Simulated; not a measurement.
# O2NiNa, r2SCANh: a self-consistent calculation at fixed positions

Program: an electronic-structure code (development build), plane waves with its own PAW datasets. The cell is strained, with displaced atoms. It was generated, and needn't be a real material.

## Input

Lengths are in Å, energies in eV and positions fractional. Keys for the starting density, mixing and convergence are left out.

```yaml
crystal:
  lattice:
    - [-0.011927, 2.926355, 0.015043]
    - [2.753691, -1.474292, 0.013019]
    - [-0.775618, 1.438586, -5.324179]
  atoms:
    - { symbol: O, position: [0.277448, 0.759736, 0.203297] }
    - { symbol: O, position: [0.728215, 0.247673, 0.796667] }
    - { symbol: Ni, position: [0.992776, 0.009348, 0.996092], spin: 2.0 }
    - { symbol: Na, position: [0.503565, 0.50002, 0.507415] }
kpoints:
  mp_grid: { grid: [7, 7, 4], shift: [0, 0, 0] }
magnetization:
  spin_polarized: true
scf:
  occupations: { method: fermi_dirac, width: 0.0698 }
hamiltonian:
  pseudopotentials: { kind: paw }
  xc: r2scanh
basis:
  ecutwfc: 500
```

## Result

- Free energy: -8469.6704 eV per cell, -2117.4176 eV per atom (its zero depends on the PAW datasets)
- Energy extrapolated to zero smearing: -8469.6703 eV per cell
- Valence electrons: 39
- k-points at the start of the run: 99
- Spin: collinear
- Total spin moment of the cell: about 1.0 μB

Electrons near each atom are the smooth valence density's integral over a sphere (radii in Å: O 0.95, Ni 1.38, Na 1.40). The spheres may overlap, only waves up to 11 Å⁻¹ are summed, and the values aren't ionic charges. The spin moments are the program's own, from other spheres that don't overlap.

| Atom | Electrons | Spin moment, μB |
|---|---|---|
| O 1 | 5.63 | -0.05 |
| O 2 | 5.66 | -0.02 |
| Ni 3 | 17.73 | 1.04 |
| Na 4 | 8.53 | 0.00 |

Long-wave Fourier components of the smooth valence density, as its integral over the cell times exp(-iG·r), in electrons:

| h k l | d, Å | Re | Im |
|---|---|---|---|
| 0 0 1 | 5.326 | 11.4 | 0.76 |
| 0 1 0 | 2.716 | 6.66 | -0.77 |
| 0 0 2 | 2.663 | 12.0 | 0.03 |
| 0 1 -1 | 2.582 | 11.0 | -0.57 |
| 1 -1 1 | 2.550 | 4.63 | 1.99 |
| 1 0 0 | 2.542 | 4.87 | 0.73 |
| 1 -1 0 | 2.478 | 10.5 | 1.09 |
| 1 0 1 | 2.450 | 10.5 | 0.56 |
| 0 1 1 | 2.285 | 24.1 | -0.82 |
| 1 0 -1 | 2.164 | 22.8 | 0.26 |
| 1 -1 2 | 2.156 | 22.5 | 1.08 |
| 0 1 -2 | 2.063 | 1.58 | -1.58 |
| 1 -1 -1 | 2.031 | 2.74 | 0.71 |
| 1 0 2 | 2.005 | 2.63 | 1.64 |

This state isn't known to be the ground state.
